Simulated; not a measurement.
# Ti8, PBE: a self-consistent calculation at fixed positions

Program: an electronic-structure code (development build), plane waves with its own PAW datasets. The cell is disordered. It was generated, and needn't be a real material.

## Input

Lengths are in Å, energies in eV and positions fractional. Keys for the starting density, mixing and convergence are left out.

```yaml
crystal:
  lattice:
    - [5.362049, 0.327, 0.096288]
    - [1.137779, 5.35316, 0.465293]
    - [0.684439, 0.468289, 5.666598]
  atoms:
    - { symbol: Ti, position: [0.071293, 0.736448, 0.993136] }
    - { symbol: Ti, position: [0.24314, 0.216482, 0.117751] }
    - { symbol: Ti, position: [0.25901, 0.335636, 0.560625] }
    - { symbol: Ti, position: [0.596183, 0.933441, 0.814374] }
    - { symbol: Ti, position: [0.681333, 0.83657, 0.352661] }
    - { symbol: Ti, position: [0.168668, 0.859322, 0.508239] }
    - { symbol: Ti, position: [0.732315, 0.407523, 0.86423] }
    - { symbol: Ti, position: [0.778008, 0.294284, 0.409163] }
kpoints:
  mp_grid: { grid: [4, 4, 3], shift: [0.0, 0.5, 0.5] }
magnetization:
  spin_polarized: false
scf:
  occupations: { method: fermi_dirac, width: 0.0974 }
  lower_state_search: "off"
hamiltonian:
  pseudopotentials: { kind: paw }
  xc: pbe
basis:
  ecutwfc: 420
```

## Result

- Free energy: -19994.4737 eV per cell, -2499.3092 eV per atom (its zero depends on the PAW datasets)
- Energy extrapolated to zero smearing: -19994.2591 eV per cell
- Valence electrons: 96
- k-points at the start of the run: 24
- Spin: not polarised

Electrons near each atom are the smooth valence density's integral over a sphere (radii in Å: Ti 1.40). The spheres may overlap, only waves up to 11 Å⁻¹ are summed, and the values aren't ionic charges.

| Atom | Electrons |
|---|---|
| Ti 1 | 10.73 |
| Ti 2 | 10.87 |
| Ti 3 | 10.82 |
| Ti 4 | 10.90 |
| Ti 5 | 10.84 |
| Ti 6 | 10.89 |
| Ti 7 | 10.66 |
| Ti 8 | 10.90 |

Long-wave Fourier components of the smooth valence density, as its integral over the cell times exp(-iG·r), in electrons:

| h k l | d, Å | Re | Im |
|---|---|---|---|
| 0 0 1 | 5.598 | -5.99 | 1.28 |
| 0 1 0 | 5.226 | 5.71 | -3.20 |
| 1 0 0 | 5.153 | 1.99 | 1.54 |
| 1 1 0 | 4.230 | -8.23 | 1.45 |
| 0 1 1 | 4.161 | -5.28 | 0.34 |
| 1 0 1 | 3.989 | -0.44 | -4.05 |
| 1 1 1 | 3.771 | -7.33 | 4.89 |
| 1 0 -1 | 3.621 | 3.86 | 5.99 |
| 0 1 -1 | 3.551 | -1.27 | 6.28 |
| 1 -1 0 | 3.285 | -3.16 | -6.26 |
| 1 1 -1 | 3.082 | -4.10 | -0.10 |
| 1 -1 -1 | 2.880 | -3.82 | -0.23 |
| 0 0 2 | 2.799 | 14.4 | 12.8 |
| 1 -1 1 | 2.788 | 0.40 | -15.4 |

This state isn't known to be the ground state.
